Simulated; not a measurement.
# Tl4Zr2, a composed functional: a self-consistent calculation at fixed positions

Program: an electronic-structure code (development build), plane waves with its own PAW datasets. The cell is a known structure type with other elements put in, then strained and with its atoms displaced. It was generated, and needn't be a real material.

## Input

Lengths are in Å, energies in eV and positions fractional. Keys for the starting density, mixing and convergence are left out.

```yaml
crystal:
  lattice:
    - [-0.110569, 4.37707, 4.281089]
    - [4.304425, -0.046882, 4.217401]
    - [4.420195, 4.429153, -0.162652]
  atoms:
    - { symbol: Tl, position: [0.609343, 0.635853, 0.615828] }
    - { symbol: Tl, position: [0.139197, 0.627015, 0.605229] }
    - { symbol: Tl, position: [0.643538, 0.656988, 0.101069] }
    - { symbol: Tl, position: [0.639177, 0.12677, 0.633856] }
    - { symbol: Zr, position: [0.015303, 0.989274, 0.972481] }
    - { symbol: Zr, position: [0.245329, 0.237612, 0.235913] }
kpoints:
  mp_grid: { grid: [4, 4, 4], shift: [0.5, 0.5, 0.0] }
magnetization:
  spin_polarized: false
scf:
  occupations: { method: fermi_dirac, width: 0.091 }
  lower_state_search: "off"
hamiltonian:
  pseudopotentials: { kind: paw }
  xc: { exchange: r2scan, correlation: pbe }
basis:
  ecutwfc: 500
```

## Result

- Free energy: -54213.1541 eV per cell, -9035.5257 eV per atom (its zero depends on the PAW datasets)
- Energy extrapolated to zero smearing: -54213.0914 eV per cell
- Valence electrons: 76
- k-points at the start of the run: 32
- Spin: not polarised

Electrons near each atom are the smooth valence density's integral over a sphere (radii in Å: Tl 1.40, Zr 1.40). The spheres may overlap, only waves up to 11 Å⁻¹ are summed, and the values aren't ionic charges.

| Atom | Electrons |
|---|---|
| Tl 1 | 11.33 |
| Tl 2 | 11.31 |
| Tl 3 | 11.32 |
| Tl 4 | 11.33 |
| Zr 5 | 9.65 |
| Zr 6 | 9.65 |

Long-wave Fourier components of the smooth valence density, as its integral over the cell times exp(-iG·r), in electrons:

| h k l | d, Å | Re | Im |
|---|---|---|---|
| 0 0 1 | 5.198 | -4.60 | 7.21 |
| 1 0 0 | 5.116 | -4.96 | 4.59 |
| 0 1 0 | 5.017 | -2.64 | 7.81 |
| 1 1 1 | 4.945 | -9.80 | -1.40 |
| 1 0 1 | 4.426 | -0.50 | -0.14 |
| 0 1 1 | 4.413 | 1.93 | 0.63 |
| 1 1 0 | 4.325 | -0.70 | -0.75 |
| 1 0 -1 | 3.172 | 12.4 | 1.53 |
| 0 1 -1 | 3.129 | 12.3 | -0.40 |
| 1 1 2 | 3.125 | 11.3 | 2.24 |
| 1 -1 0 | 3.124 | 11.9 | 1.63 |
| 2 1 1 | 3.059 | 11.2 | -2.90 |
| 1 2 1 | 3.012 | 10.7 | 1.42 |
| 0 1 2 | 2.702 | 9.71 | 17.7 |

This state isn't known to be the ground state.
